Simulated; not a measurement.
# Ce2Ge2S8K2, r2SCAN +U: a self-consistent calculation at fixed positions

Program: an electronic-structure code (development build), plane waves with its own PAW datasets. The cell is a known structure type with other elements put in, then strained and with its atoms displaced. It was generated, and needn't be a real material.

## Input

Lengths are in Å, energies in eV and positions fractional. Keys for the starting density, mixing and convergence are left out.

```yaml
crystal:
  lattice:
    - [6.563946, -0.049897, -0.067795]
    - [-0.051239, 6.832576, 0.082655]
    - [-2.787691, 0.122551, 8.334137]
  atoms:
    - { symbol: Ce, position: [0.245215, 0.138529, 0.53807] }
    - { symbol: Ce, position: [0.746, 0.642274, 0.413951] }
    - { symbol: Ge, position: [0.260488, 0.591643, 0.348676] }
    - { symbol: Ge, position: [0.790601, 0.0901, 0.669875] }
    - { symbol: S, position: [0.011445, 0.909779, 0.26049] }
    - { symbol: S, position: [0.992281, 0.365029, 0.705147] }
    - { symbol: S, position: [0.024682, 0.895531, 0.715325] }
    - { symbol: S, position: [0.022878, 0.362654, 0.283086] }
    - { symbol: S, position: [0.569615, 0.118232, 0.801481] }
    - { symbol: S, position: [0.39881, 0.598547, 0.133426] }
    - { symbol: S, position: [0.606932, 0.043768, 0.440006] }
    - { symbol: S, position: [0.418991, 0.554908, 0.568545] }
    - { symbol: K, position: [0.295373, 0.101346, 0.072478] }
    - { symbol: K, position: [0.719596, 0.634071, 0.962361] }
kpoints:
  mp_grid: { grid: [3, 3, 2], shift: [0.0, 0.5, 0.0] }
magnetization:
  spin_polarized: false
scf:
  occupations: { method: fermi_dirac }
hamiltonian:
  pseudopotentials: { kind: paw }
  xc: r2scan
  hubbard:
    projectors: all-electron-ortho-atomic
    sites: [{ species: Ce, l: f, u: 6.38, j: 0.82 }]
basis:
  ecutwfc: 500
```

## Result

- Free energy: -32128.2582 eV per cell, -2294.8756 eV per atom (its zero depends on the PAW datasets)
- Energy extrapolated to zero smearing: -32128.1241 eV per cell
- Valence electrons: 118
- k-points at the start of the run: 10
- Spin: not polarised

Electrons near each atom are the smooth valence density's integral over a sphere (radii in Å: Ce 1.40, Ge 1.40, S 1.32, K 1.40). The spheres may overlap, only waves up to 11 Å⁻¹ are summed, and the values aren't ionic charges.

| Atom | Electrons |
|---|---|
| Ce 1 | 9.26 |
| Ce 2 | 9.21 |
| Ge 3 | 13.74 |
| Ge 4 | 14.09 |
| S 5 | 5.26 |
| S 6 | 5.36 |
| S 7 | 5.64 |
| S 8 | 5.51 |
| S 9 | 5.52 |
| S 10 | 5.33 |
| S 11 | 5.66 |
| S 12 | 5.75 |
| K 13 | 7.81 |
| K 14 | 7.80 |

Eigenvalues of the Hubbard occupation matrices (for one spin):

- Ce 1 4f: 0.01 0.01 0.01 0.01 0.01 0.02 0.42
- Ce 2 4f: 0.00 0.00 0.01 0.01 0.01 0.01 0.54

Long-wave Fourier components of the smooth valence density, as the integral over the cell of the density times exp(-iG·r), in electrons:

| h k l | d, Å | Re | Im |
|---|---|---|---|
| 0 0 1 | 8.303 | -26.3 | -2.54 |
| 0 1 0 | 6.830 | 2.78 | -0.66 |
| 1 0 0 | 6.203 | 2.07 | -2.03 |
| 1 0 -1 | 5.997 | 16.6 | -0.99 |
| 0 1 1 | 5.339 | 15.9 | 22.6 |
| 0 1 -1 | 5.214 | -16.8 | -16.8 |
| 1 -1 0 | 4.607 | 7.96 | 10.9 |
| 1 1 0 | 4.577 | 0.59 | 4.06 |
| 1 -1 -1 | 4.561 | 2.87 | -11.1 |
| 1 1 -1 | 4.455 | -1.85 | -13.5 |
| 1 0 1 | 4.336 | -23.9 | 3.49 |
| 0 0 2 | 4.152 | -3.50 | -1.66 |
| 1 0 -2 | 4.130 | -15.5 | 0.06 |
| 1 1 1 | 3.674 | -8.52 | -7.46 |

This state isn't known to be the ground state. Spin polarisation was switched off, and a magnetic state may lie much lower.
